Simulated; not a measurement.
# Au2Yb2Sb2, a composed functional: a self-consistent calculation at fixed positions

Program: an electronic-structure code (development build), plane waves with its own PAW datasets. The cell matches entry 1510288 of the Crystallography Open Database, at 1.037 times its volume per atom.

## Input

Lengths are in Å, energies in eV and positions fractional. Keys for the starting density, mixing and convergence are left out.

```yaml
crystal:
  lattice:
    - [4.69441651, 0.0, 0.0]
    - [-2.34720826, 4.0654878, 0.0]
    - [0.0, 0.0, 7.82392629]
  atoms:
    - { symbol: Au, position: [0.3333, 0.6667, 0.0462], spin: 0.0 }
    - { symbol: Au, position: [0.6666, 0.3333, 0.5462], spin: 0.0 }
    - { symbol: Yb, position: [0.0, 0.0, 0.25], spin: 1.0 }
    - { symbol: Yb, position: [0.0, 0.0, 0.75], spin: 1.0 }
    - { symbol: Sb, position: [0.3333, 0.6667, 0.4733], spin: 0.0 }
    - { symbol: Sb, position: [0.6666, 0.3333, 0.9733], spin: 0.0 }
kpoints:
  mp_grid: { grid: [3, 3, 1], shift: [0, 0, 0] }
magnetization:
  spin_polarized: true
scf:
  occupations: { method: fermi_dirac }
hamiltonian:
  pseudopotentials: { kind: paw }
  xc:
    exchange: pbe
    correlation: pbe
    exx: { coeff: 0.318, omega: 0.306 }
basis:
  ecutwfc: 420
```

## Result

The hybrid ran on the mesh above. Its free energy and density were then corrected to a 5×5×3 mesh, by adding the change that a PBE run showed between the two meshes.

- Free energy: -66878.2389 eV per cell, -11146.3731 eV per atom (its zero depends on the PAW datasets)
- Valence electrons: 116
- k-points at the start of the run: 4
- Spin: collinear, with every site's spin moment under 0.01 μB

Electrons near each atom are the smooth valence density's integral over a sphere (radii in Å: Au 1.40, Yb 1.40, Sb 1.40). The spheres may overlap, only waves up to 11 Å⁻¹ are summed, and the values aren't ionic charges.

| Atom | Electrons |
|---|---|
| Au 1 | 17.94 |
| Au 2 | 17.94 |
| Yb 3 | 22.09 |
| Yb 4 | 22.09 |
| Sb 5 | 13.21 |
| Sb 6 | 13.21 |

Long-wave Fourier components of the smooth valence density, as its integral over the cell times exp(-iG·r), in electrons:

| h k l | d, Å | Re | Im |
|---|---|---|---|
| 0 1 0 | 4.066 | 12.7 | 0.00 |
| 1 0 0 | 4.066 | 12.6 | -0.01 |
| 1 -1 0 | 4.066 | 12.6 | -0.01 |
| 0 0 2 | 3.912 | 6.21 | -8.48 |
| 0 1 1 | 3.607 | 9.69 | 5.00 |
| 0 1 -1 | 3.607 | -9.69 | 5.00 |
| 1 0 1 | 3.607 | -9.69 | -5.00 |
| 1 0 -1 | 3.607 | 9.69 | -5.00 |
| 1 -1 1 | 3.607 | 9.69 | 5.00 |
| 1 -1 -1 | 3.607 | -9.69 | 5.00 |
| 0 1 2 | 2.819 | -49.1 | 3.25 |
| 0 1 -2 | 2.819 | -49.1 | -3.25 |
| 1 0 2 | 2.819 | -49.1 | 3.24 |
| 1 0 -2 | 2.819 | -49.1 | -3.25 |

This state isn't known to be the ground state.
